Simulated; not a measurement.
# GaAs, a composed functional: a self-consistent calculation at fixed positions

Program: an electronic-structure code (development build), plane waves with its own PAW datasets. The cell matches entry 9008845 of the Crystallography Open Database, at 1.018 times its volume per atom.

## Input

Lengths are in Å, energies in eV and positions fractional. Keys for the starting density, mixing and convergence are left out.

```yaml
crystal:
  lattice:
    - [0.0, 2.843261, 2.843261]
    - [2.843261, 0.0, 2.843261]
    - [2.843261, 2.843261, 0.0]
  atoms:
    - { symbol: Ga, position: [0.0, 0.0, 0.0] }
    - { symbol: As, position: [0.25, 0.25, 0.25] }
kpoints:
  mp_grid: { grid: [6, 6, 6], shift: [0.0, 0.0, 0.0] }
magnetization:
  spin_polarized: false
scf:
  occupations: { method: gaussian, width: 0.0202 }
  lower_state_search: "off"
hamiltonian:
  pseudopotentials: { kind: paw }
  xc: { exchange: r2scan, correlation: pbesol }
basis:
  ecutwfc: 500
```

## Result

- Free energy: -8666.6772 eV per cell, -4333.3386 eV per atom (its zero depends on the PAW datasets)
- Energy extrapolated to zero smearing: -8666.6772 eV per cell
- Valence electrons: 28
- k-points at the start of the run: 16
- Spin: not polarised

Electrons near each atom are the smooth valence density's integral over a sphere (radii in Å: Ga 1.40, As 1.40). The spheres may overlap, only waves up to 11 Å⁻¹ are summed, and the values aren't ionic charges.

| Atom | Electrons |
|---|---|
| Ga 1 | 12.13 |
| As 2 | 14.29 |

Long-wave Fourier components of the smooth valence density, as its integral over the cell times exp(-iG·r), in electrons:

| h k l | d, Å | Re | Im |
|---|---|---|---|
| 0 0 1 | 3.283 | 9.50 | -10.7 |
| 0 1 0 | 3.283 | 9.50 | -10.7 |
| 1 0 0 | 3.283 | 9.50 | -10.7 |
| 1 1 1 | 3.283 | 9.50 | 10.7 |
| 0 1 1 | 2.843 | -0.93 | 0.00 |
| 1 0 1 | 2.843 | -0.93 | 0.00 |
| 1 1 0 | 2.843 | -0.93 | 0.00 |
| 0 1 -1 | 2.010 | 14.1 | 0.00 |
| 1 0 -1 | 2.010 | 14.1 | 0.00 |
| 1 1 2 | 2.010 | 14.1 | 0.00 |
| 1 2 1 | 2.010 | 14.1 | 0.00 |
| 1 -1 0 | 2.010 | 14.1 | 0.00 |
| 2 1 1 | 2.010 | 14.1 | 0.00 |
| 0 1 2 | 1.715 | 6.06 | 5.94 |

This state isn't known to be the ground state.
